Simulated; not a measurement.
# Ni2F4, r2SCAN with spin-orbit coupling: a self-consistent calculation at fixed positions

Program: an electronic-structure code (development build), plane waves with its own PAW datasets. The cell is a known structure type with other elements put in, at an estimated volume. It was generated, and needn't be a real material.

## Input

Lengths are in Å, energies in eV and positions fractional. Keys for the starting density, mixing and convergence are left out.

```yaml
crystal:
  lattice:
    - [4.385224, 0.0, 0.0]
    - [0.0, 4.385224, 0.0]
    - [0.0, 0.0, 2.893774]
  atoms:
    - { symbol: Ni, position: [0.0, 0.0, 0.0], spin: 2, spin_axis: [0.0, 0.0, 1.0] }
    - { symbol: Ni, position: [0.5, 0.5, 0.5], spin: -2, spin_axis: [0.0, 0.0, 1.0] }
    - { symbol: F, position: [0.303, 0.303, 0.0] }
    - { symbol: F, position: [0.197, 0.803, 0.5] }
    - { symbol: F, position: [0.697, 0.697, 0.0] }
    - { symbol: F, position: [0.803, 0.197, 0.5] }
kpoints:
  mp_grid: { grid: [4, 4, 6], shift: [0.5, 0.5, 0.5] }
magnetization:
  noncollinear: true
  spin_orbit: true
scf:
  occupations: { method: fermi_dirac }
hamiltonian:
  pseudopotentials: { kind: paw_fr }
  xc: r2scan
basis:
  ecutwfc: 500
```

## Result

- Free energy: -14927.3684 eV per cell, -2487.8947 eV per atom (its zero depends on the PAW datasets)
- Energy extrapolated to zero smearing: -14927.3684 eV per cell
- Valence electrons: 64
- k-points at the start of the run: 9
- Spin: spinor wavefunctions
- Total spin moment of the cell: about (0.0, 0.0, 0.0) μB

Electrons near each atom are the smooth valence density's integral over a sphere (radii in Å: Ni 1.38, F 0.96). The spheres may overlap, only waves up to 11 Å⁻¹ are summed, and the values aren't ionic charges. The spin moments are the program's own, under a smooth weight round each atom that overlaps its neighbours', so an atom can show some of a neighbour's spin and they needn't add up to the total.

| Atom | Electrons | Spin moment (x, y, z), μB |
|---|---|---|
| Ni 1 | 18.56 | 0.00, 0.00, 1.66 |
| Ni 2 | 18.56 | 0.00, 0.00, -1.66 |
| F 3 | 6.86 | 0.00, 0.00, -0.12 |
| F 4 | 6.86 | 0.00, 0.00, 0.12 |
| F 5 | 6.86 | 0.00, 0.00, -0.12 |
| F 6 | 6.86 | 0.00, 0.00, 0.12 |

Long-wave Fourier components of the smooth valence density, as its integral over the cell times exp(-iG·r), in electrons:

| h k l | d, Å | Re | Im |
|---|---|---|---|
| 1 1 0 | 3.101 | 29.6 | 0.00 |
| 1 -1 0 | 3.101 | 29.6 | 0.00 |
| 0 1 1 | 2.415 | 17.8 | 0.00 |
| 0 1 -1 | 2.415 | 17.8 | 0.00 |
| 1 0 1 | 2.415 | 17.8 | 0.00 |
| 1 0 -1 | 2.415 | 17.8 | 0.00 |
| 0 2 0 | 2.193 | 8.78 | 0.00 |
| 2 0 0 | 2.193 | 8.78 | 0.00 |
| 1 1 1 | 2.116 | -15.2 | 0.00 |
| 1 1 -1 | 2.116 | -15.2 | 0.00 |
| 1 -1 1 | 2.116 | 15.2 | 0.00 |
| 1 -1 -1 | 2.116 | 15.2 | 0.00 |
| 1 2 0 | 1.961 | 9.19 | 0.00 |
| 1 -2 0 | 1.961 | -9.19 | 0.00 |

This state isn't known to be the ground state.
